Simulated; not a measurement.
# Zn2P2Yb, r2SCAN: a self-consistent calculation at fixed positions

Program: an electronic-structure code (development build), plane waves with its own PAW datasets. The cell is disordered. It was generated, and needn't be a real material.

## Input

Lengths are in Å, energies in eV and positions fractional. Keys for the starting density, mixing and convergence are left out.

```yaml
crystal:
  lattice:
    - [4.706021, -0.031593, -1.192986]
    - [0.912468, 4.660144, -0.856985]
    - [-0.391433, -0.711602, 5.050633]
  atoms:
    - { symbol: Zn, position: [0.127224, 0.098291, 0.969023] }
    - { symbol: Zn, position: [0.31084, 0.651309, 0.216885] }
    - { symbol: P, position: [0.631676, 0.789249, 0.975438] }
    - { symbol: P, position: [0.574235, 0.254536, 0.797712] }
    - { symbol: Yb, position: [0.95114, 0.461382, 0.52706] }
kpoints:
  mp_grid: { grid: [4, 4, 4], shift: [0.5, 0.5, 0.5] }
magnetization:
  spin_polarized: false
scf:
  occupations: { method: gaussian, width: 0.0218 }
  lower_state_search: standard
hamiltonian:
  pseudopotentials: { kind: paw }
  xc: r2scan
basis:
  ecutwfc: 500
```

## Result

- Free energy: -21975.8351 eV per cell, -4395.1670 eV per atom (its zero depends on the PAW datasets)
- Energy extrapolated to zero smearing: -21975.8349 eV per cell
- Valence electrons: 58
- k-points at the start of the run: 32
- Spin: not polarised

Electrons near each atom are the smooth valence density's integral over a sphere (radii in Å: Zn 1.40, P 1.39, Yb 1.40). The spheres may overlap, only waves up to 11 Å⁻¹ are summed, and the values aren't ionic charges.

| Atom | Electrons |
|---|---|
| Zn 1 | 11.21 |
| Zn 2 | 11.14 |
| P 3 | 4.39 |
| P 4 | 4.36 |
| Yb 5 | 21.98 |

Long-wave Fourier components of the smooth valence density, as the integral over the cell of the density times exp(-iG·r), in electrons:

| h k l | d, Å | Re | Im |
|---|---|---|---|
| 0 0 1 | 4.667 | -3.38 | -0.96 |
| 1 0 0 | 4.566 | 17.0 | -6.78 |
| 0 1 0 | 4.525 | -16.2 | -2.49 |
| 0 1 -1 | 3.815 | 13.3 | -1.46 |
| 1 0 -1 | 3.806 | -4.34 | -16.8 |
| 1 1 -1 | 3.556 | 12.9 | 10.5 |
| 1 1 0 | 3.449 | -5.92 | -15.1 |
| 1 -1 0 | 3.021 | -12.5 | 4.42 |
| 1 0 1 | 2.902 | -19.6 | -5.61 |
| 0 1 1 | 2.877 | 30.8 | 4.94 |
| 1 -1 1 | 2.546 | 29.1 | 4.14 |
| 1 -1 -1 | 2.526 | 13.9 | -1.15 |
| 1 1 -2 | 2.455 | -18.8 | -18.2 |
| 0 1 -2 | 2.354 | -6.21 | -19.6 |

This state isn't known to be the ground state.
